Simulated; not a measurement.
# V2Cl4, LDA with spin-orbit coupling: a self-consistent calculation at fixed positions

Program: an electronic-structure code (development build), plane waves with its own PAW datasets. The cell is a known structure type with other elements put in, at an estimated volume. It was generated, and needn't be a real material.

## Input

Lengths are in Å, energies in eV and positions fractional. Keys for the starting density, mixing and convergence are left out.

```yaml
crystal:
  lattice:
    - [1.8060193, 3.12812182, 0.0]
    - [5.41805789, -3.12812182, 0.0]
    - [0.0, -2.08541156, 5.79026201]
  atoms:
    - { symbol: V, position: [0.0, 0.0, 0.0], spin: 2, spin_axis: [0.0, -0.33885, 0.94084] }
    - { symbol: V, position: [0.5, 0.5, 0.0], spin: -2, spin_axis: [0.0, -0.33885, 0.94084] }
    - { symbol: Cl, position: [0.3801, 0.20663, 0.7602] }
    - { symbol: Cl, position: [0.8801, 0.70663, 0.7602] }
    - { symbol: Cl, position: [0.1199, 0.29337, 0.2398] }
    - { symbol: Cl, position: [0.6199, 0.79337, 0.2398] }
kpoints:
  mp_grid: { grid: [5, 3, 3], shift: [0.5, 0.5, 0.0] }
magnetization:
  noncollinear: true
  spin_orbit: true
scf:
  occupations: { method: methfessel_paxton, width: 0.0128 }
hamiltonian:
  pseudopotentials: { kind: paw_fr }
  xc: lda
basis:
  ecutwfc: 420
```

## Result

- Free energy: -9903.1468 eV per cell, -1650.5245 eV per atom (its zero depends on the PAW datasets)
- Energy extrapolated to zero smearing: -9903.1468 eV per cell
- Valence electrons: 54
- k-points at the start of the run: 23
- Spin: spinor wavefunctions
- Total spin moment of the cell: about (0.0, 0.0, 0.0) μB

Electrons near each atom are the smooth valence density's integral over a sphere (radii in Å: V 1.40, Cl 1.28). The spheres may overlap, only waves up to 11 Å⁻¹ are summed, and the values aren't ionic charges. The spin moments are the program's own, under a smooth weight round each atom that overlaps its neighbours', so an atom can show some of a neighbour's spin and they needn't add up to the total.

| Atom | Electrons | Spin moment (x, y, z), μB |
|---|---|---|
| V 1 | 12.00 | -0.01, -0.76, 2.12 |
| V 2 | 12.00 | 0.01, 0.76, -2.12 |
| Cl 3 | 6.23 | 0.00, -0.01, 0.02 |
| Cl 4 | 6.23 | 0.00, 0.01, -0.02 |
| Cl 5 | 6.23 | 0.00, 0.01, -0.02 |
| Cl 6 | 6.23 | 0.00, -0.01, 0.02 |

Long-wave Fourier components of the smooth valence density, as the integral over the cell of the density times exp(-iG·r), in electrons:

| h k l | d, Å | Re | Im |
|---|---|---|---|
| 0 0 1 | 5.790 | 23.9 | 0.00 |
| 1 -1 -1 | 3.079 | 4.69 | 0.00 |
| 1 1 0 | 3.079 | 4.69 | 0.00 |
| 0 2 0 | 3.079 | 4.73 | 0.00 |
| 1 -1 0 | 2.943 | 22.7 | 0.00 |
| 1 1 -1 | 2.943 | 22.7 | 0.00 |
| 0 2 1 | 2.943 | 22.7 | 0.00 |
| 0 0 2 | 2.895 | 3.30 | 0.00 |
| 1 -1 -2 | 2.538 | 8.58 | 0.00 |
| 1 1 1 | 2.538 | 8.58 | 0.00 |
| 0 2 -1 | 2.538 | 8.63 | 0.00 |
| 1 -1 1 | 2.325 | 21.5 | 0.00 |
| 1 1 -2 | 2.325 | 21.5 | 0.00 |
| 0 2 2 | 2.325 | 21.5 | 0.00 |

This state isn't known to be the ground state.
